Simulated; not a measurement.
# Cl5H2Rb, revPBE: a self-consistent calculation at fixed positions

Program: an electronic-structure code (development build), plane waves with its own PAW datasets. The cell is a known structure type with other elements put in, at an estimated volume, with no exact symmetry. It was generated, and needn't be a real material.

## Input

Lengths are in Å, energies in eV and positions fractional. Keys for the starting density, mixing and convergence are left out.

```yaml
crystal:
  lattice:
    - [4.707545, 2.779464, 0.0]
    - [4.751212, -2.779464, 0.0]
    - [0.126603, -0.040786, -7.252864]
  atoms:
    - { symbol: Cl, position: [0.323, 0.315, 0.2] }
    - { symbol: Cl, position: [0.584, 0.916, 0.475] }
    - { symbol: H, position: [0.695, 0.605, 0.587] }
    - { symbol: Cl, position: [0.661, 0.673, 0.825] }
    - { symbol: Cl, position: [0.034, 0.366, 0.533] }
    - { symbol: H, position: [0.36, 0.26, 0.437] }
    - { symbol: Cl, position: [0.47, 0.48, 0.53] }
    - { symbol: Rb, position: [0.0, 0.0, 0.0] }
kpoints:
  mp_grid: { grid: [4, 4, 3], shift: [0.5, 0.0, 0.5] }
magnetization:
  spin_polarized: false
scf:
  occupations: { method: fermi_dirac }
  lower_state_search: "off"
hamiltonian:
  pseudopotentials: { kind: paw }
  xc: revpbe
basis:
  ecutwfc: 420
```

## Result

- Free energy: -8714.9236 eV per cell, -1089.3654 eV per atom (its zero depends on the PAW datasets)
- Energy extrapolated to zero smearing: -8714.7497 eV per cell
- Valence electrons: 46
- k-points at the start of the run: 24
- Spin: not polarised

Electrons near each atom are the smooth valence density's integral over a sphere (radii in Å: Cl 1.28, H 0.66, Rb 1.40). The spheres may overlap, only waves up to 11 Å⁻¹ are summed, and the values aren't ionic charges.

| Atom | Electrons |
|---|---|
| Cl 1 | 6.20 |
| Cl 2 | 6.22 |
| H 3 | 0.60 |
| Cl 4 | 6.20 |
| Cl 5 | 6.22 |
| H 6 | 0.60 |
| Cl 7 | 6.19 |
| Rb 8 | 7.44 |

Long-wave Fourier components of the smooth valence density, as its integral over the cell times exp(-iG·r), in electrons:

| h k l | d, Å | Re | Im |
|---|---|---|---|
| 0 0 1 | 7.253 | -7.49 | 1.21 |
| 0 1 0 | 4.809 | -3.22 | -2.41 |
| 1 0 0 | 4.776 | -4.30 | 0.41 |
| 1 1 0 | 4.729 | -5.24 | -2.22 |
| 0 1 1 | 4.033 | 0.85 | -0.09 |
| 1 0 1 | 3.996 | 0.87 | 0.48 |
| 1 1 1 | 3.993 | 16.0 | 2.31 |
| 0 1 -1 | 3.983 | 15.2 | 5.05 |
| 1 0 -1 | 3.982 | 15.7 | -0.56 |
| 1 1 -1 | 3.930 | 0.12 | -1.02 |
| 0 0 2 | 3.626 | 11.8 | -1.12 |
| 0 1 2 | 2.915 | -1.80 | 2.28 |
| 1 1 2 | 2.902 | 6.63 | -2.48 |
| 1 0 2 | 2.894 | -1.22 | -0.53 |

This state isn't known to be the ground state.
